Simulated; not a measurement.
# AuNd2Si4Pb6, PBE: a self-consistent calculation at fixed positions

Program: an electronic-structure code (development build), plane waves with its own PAW datasets. The cell is a known structure type with other elements put in, then strained and with its atoms displaced. It was generated, and needn't be a real material.

## Input

Lengths are in Å, energies in eV and positions fractional. Keys for the starting density, mixing and convergence are left out.

```yaml
crystal:
  lattice:
    - [4.721138, -0.007343, 0.0012]
    - [-2.366928, 3.94511, -0.054934]
    - [-2.357842, 1.064048, 19.622206]
  atoms:
    - { symbol: Au, position: [0.058626, 0.02421, 0.996657] }
    - { symbol: Nd, position: [0.434632, 0.539551, 0.307094] }
    - { symbol: Nd, position: [0.584342, 0.438889, 0.702141] }
    - { symbol: Si, position: [0.127781, 0.862619, 0.409498] }
    - { symbol: Si, position: [0.861862, 0.11175, 0.601703] }
    - { symbol: Si, position: [0.779958, 0.268809, 0.203379] }
    - { symbol: Si, position: [0.284935, 0.780795, 0.806051] }
    - { symbol: Pb, position: [0.830592, 0.206104, 0.438729] }
    - { symbol: Pb, position: [0.178341, 0.808926, 0.544253] }
    - { symbol: Pb, position: [0.654826, 0.314805, 0.042895] }
    - { symbol: Pb, position: [0.314965, 0.651142, 0.954009] }
    - { symbol: Pb, position: [0.025605, 0.953342, 0.151514] }
    - { symbol: Pb, position: [0.915298, 0.026125, 0.849235] }
kpoints:
  mp_grid: { grid: [5, 5, 1], shift: [0.5, 0.0, 0.0] }
magnetization:
  spin_polarized: false
scf:
  occupations: { method: fermi_dirac }
  lower_state_search: "off"
hamiltonian:
  pseudopotentials: { kind: paw }
  xc: pbe
basis:
  ecutwfc: 420
```

## Result

- Free energy: -101786.7689 eV per cell, -7829.7515 eV per atom (its zero depends on the PAW datasets)
- Energy extrapolated to zero smearing: -101786.0011 eV per cell
- Valence electrons: 147
- k-points at the start of the run: 13
- Spin: not polarised

Electrons near each atom are the smooth valence density's integral over a sphere (radii in Å: Au 1.40, Nd 1.40, Si 1.40, Pb 1.40). The spheres may overlap, only waves up to 11 Å⁻¹ are summed, and the values aren't ionic charges.

| Atom | Electrons |
|---|---|
| Au 1 | 18.13 |
| Nd 2 | 11.42 |
| Nd 3 | 11.41 |
| Si 4 | 3.28 |
| Si 5 | 3.03 |
| Si 6 | 3.10 |
| Si 7 | 3.16 |
| Pb 8 | 12.14 |
| Pb 9 | 12.08 |
| Pb 10 | 12.19 |
| Pb 11 | 12.21 |
| Pb 12 | 12.07 |
| Pb 13 | 12.11 |

Long-wave Fourier components of the smooth valence density, as its integral over the cell times exp(-iG·r), in electrons:

| h k l | d, Å | Re | Im |
|---|---|---|---|
| 0 0 1 | 19.636 | 22.5 | -0.37 |
| 0 0 2 | 9.818 | 28.8 | 4.76 |
| 0 0 3 | 6.545 | 12.7 | -1.76 |
| 0 0 4 | 4.909 | 15.8 | 2.71 |
| 1 -1 -1 | 4.042 | 20.1 | 0.16 |
| 1 0 0 | 4.031 | 17.9 | -1.96 |
| 1 -1 0 | 4.025 | 14.6 | -2.63 |
| 1 0 -1 | 4.014 | 9.78 | -2.31 |
| 0 1 0 | 3.939 | 15.8 | -3.19 |
| 0 0 5 | 3.927 | 10.2 | 3.32 |
| 1 -1 -2 | 3.896 | 13.6 | -2.77 |
| 0 1 1 | 3.892 | 9.42 | -1.56 |
| 1 0 1 | 3.887 | 8.83 | -5.06 |
| 1 -1 1 | 3.852 | 21.6 | -2.30 |

This state isn't known to be the ground state.
